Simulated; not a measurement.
# Ca3O6H6, a composed functional: a self-consistent calculation at fixed positions

Program: an electronic-structure code (development build), plane waves with its own PAW datasets. The cell is a slab in vacuum. It was generated, and needn't be a real material.

## Input

Lengths are in Å, energies in eV and positions fractional. Keys for the starting density, mixing and convergence are left out.

```yaml
crystal:
  lattice:
    - [3.557731, 0.0, 0.0]
    - [1.927984, -5.744257, 0.0]
    - [0.0, 0.0, 23.89533867]
  atoms:
    - { symbol: Ca, position: [0.295591, 0.257378, 0.43097174] }
    - { symbol: Ca, position: [0.678687, 0.532929, 0.5360423] }
    - { symbol: Ca, position: [0.022308, 0.810741, 0.64428209] }
    - { symbol: O, position: [0.469531, 0.918245, 0.38287901] }
    - { symbol: O, position: [0.835678, 0.173733, 0.48868187] }
    - { symbol: O, position: [0.178361, 0.469381, 0.60179198] }
    - { symbol: O, position: [0.817099, 0.314532, 0.37036307] }
    - { symbol: O, position: [0.145487, 0.59193, 0.47495849] }
    - { symbol: O, position: [0.48214, 0.875533, 0.58699225] }
    - { symbol: H, position: [0.528173, 0.755223, 0.40810182] }
    - { symbol: H, position: [0.919948, 0.026169, 0.50911128] }
    - { symbol: H, position: [0.287564, 0.31556, 0.62237669] }
    - { symbol: H, position: [0.72511, 0.462693, 0.35571791] }
    - { symbol: H, position: [0.093571, 0.738043, 0.4591864] }
    - { symbol: H, position: [0.398739, 0.041138, 0.56510893] }
kpoints:
  mp_grid: { grid: [5, 3, 1], shift: [0.5, 0.5, 0.0] }
magnetization:
  spin_polarized: false
scf:
  occupations: { method: fermi_dirac, width: 0.0618 }
  lower_state_search: "off"
hamiltonian:
  pseudopotentials: { kind: paw }
  xc: { exchange: pbe, correlation: vwn5 }
efield:
  axis: 3
  dipole_correction: true
  amplitude: 0.175
basis:
  ecutwfc: 420
```

## Result

- Free energy: -9073.4974 eV per cell, -604.8998 eV per atom (its zero depends on the PAW datasets)
- Energy extrapolated to zero smearing: -9073.4548 eV per cell
- Valence electrons: 72
- k-points at the start of the run: 8
- Spin: not polarised

Electrons near each atom are the smooth valence density's integral over a sphere (radii in Å: Ca 1.40, O 0.95, H 0.66). The spheres may overlap, only waves up to 11 Å⁻¹ are summed, and the values aren't ionic charges.

| Atom | Electrons |
|---|---|
| Ca 1 | 8.78 |
| Ca 2 | 8.63 |
| Ca 3 | 8.55 |
| O 4 | 5.53 |
| O 5 | 5.87 |
| O 6 | 5.84 |
| O 7 | 5.82 |
| O 8 | 5.95 |
| O 9 | 5.79 |
| H 10 | 0.78 |
| H 11 | 1.05 |
| H 12 | 0.95 |
| H 13 | 1.19 |
| H 14 | 1.18 |
| H 15 | 0.80 |

Long-wave Fourier components of the smooth valence density, as its integral over the cell times exp(-iG·r), in electrons:

| h k l | d, Å | Re | Im |
|---|---|---|---|
| 0 0 1 | 23.895 | -59.9 | 2.17 |
| 0 0 2 | 11.948 | 31.1 | -1.85 |
| 0 0 3 | 7.965 | -2.01 | -0.61 |
| 0 0 4 | 5.974 | -13.6 | 2.83 |
| 0 1 0 | 5.744 | -5.86 | -0.20 |
| 0 1 1 | 5.585 | -5.29 | 0.67 |
| 0 1 -1 | 5.585 | 18.2 | 2.65 |
| 0 1 2 | 5.177 | 8.98 | -1.92 |
| 0 1 -2 | 5.177 | -24.2 | -7.22 |
| 0 0 5 | 4.779 | 12.6 | -3.27 |
| 0 1 3 | 4.659 | -4.96 | 1.61 |
| 0 1 -3 | 4.659 | 20.8 | 10.4 |
| 0 1 4 | 4.141 | -1.75 | 0.39 |
| 0 1 -4 | 4.141 | -11.4 | -9.22 |

This state isn't known to be the ground state.
